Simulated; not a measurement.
# Se6La, r2SCAN: a self-consistent calculation at fixed positions

Program: an electronic-structure code (development build), plane waves with its own PAW datasets. The system is an isolated atom, molecule or cluster in a periodic box.

## Input

Lengths are in Å, energies in eV and positions fractional. Keys for the starting density, mixing and convergence are left out.

```yaml
crystal:
  lattice:
    - [16.238477, 0.0, 0.0]
    - [0.0, 15.698935, 0.0]
    - [0.0, 0.0, 16.048415]
  atoms:
    - { symbol: Se, position: [0.53812933, 0.369829118, 0.361775486] }
    - { symbol: Se, position: [0.357541111, 0.572806252, 0.391272502] }
    - { symbol: Se, position: [0.378786871, 0.370681597, 0.574135945] }
    - { symbol: Se, position: [0.617853388, 0.630170882, 0.416182437] }
    - { symbol: Se, position: [0.642458889, 0.423983351, 0.599533473] }
    - { symbol: Se, position: [0.465072954, 0.628677352, 0.638224514] }
    - { symbol: La, position: [0.500905345, 0.496547791, 0.499790289] }
kpoints:
  mp_grid: { grid: [1, 1, 1], shift: [0.0, 0.0, 0.0] }
magnetization:
  spin_polarized: true
scf:
  occupations: { method: fermi_dirac, width: 0.06 }
hamiltonian:
  pseudopotentials: { kind: paw }
  xc: r2scan
basis:
  ecutwfc: 500
```

## Result

- Free energy: -39127.6422 eV per cell, -5589.6632 eV per atom (its zero depends on the PAW datasets)
- Energy extrapolated to zero smearing: -39127.6384 eV per cell
- Valence electrons: 107
- k-points at the start of the run: 1
- Spin: collinear
- Total spin moment of the cell: about 9.0 μB

Electrons near each atom are the smooth valence density's integral over a sphere (radii in Å: Se 1.40, La 1.40). The spheres may overlap, only waves up to 11 Å⁻¹ are summed, and the values aren't ionic charges. The spin moments are the program's own, from other spheres that don't overlap.

| Atom | Electrons | Spin moment, μB |
|---|---|---|
| Se 1 | 14.63 | 1.12 |
| Se 2 | 14.60 | 1.22 |
| Se 3 | 14.63 | 1.12 |
| Se 4 | 14.60 | 1.21 |
| Se 5 | 14.63 | 1.09 |
| Se 6 | 14.61 | 1.17 |
| La 7 | 8.10 | -0.08 |

Long-wave Fourier components of the smooth valence density, as its integral over the cell times exp(-iG·r), in electrons:

| h k l | d, Å | Re | Im |
|---|---|---|---|
| 1 0 0 | 16.238 | -83.8 | 0.13 |
| 0 0 1 | 16.048 | -83.4 | -1.58 |
| 0 1 0 | 15.699 | -81.7 | -0.58 |
| 1 0 1 | 11.415 | 65.5 | 0.95 |
| 1 0 -1 | 11.415 | 64.0 | -1.30 |
| 1 1 0 | 11.287 | 64.1 | 0.31 |
| 1 -1 0 | 11.287 | 62.8 | -0.16 |
| 0 1 1 | 11.222 | 66.3 | 2.23 |
| 0 1 -1 | 11.222 | 62.2 | -0.11 |
| 1 1 1 | 9.232 | -42.0 | -1.28 |
| 1 1 -1 | 9.232 | -54.1 | 0.24 |
| 1 -1 1 | 9.232 | -52.2 | -0.15 |
| 1 -1 -1 | 9.232 | -50.2 | 1.50 |
| 2 0 0 | 8.119 | 31.6 | -0.62 |

This state isn't known to be the ground state.
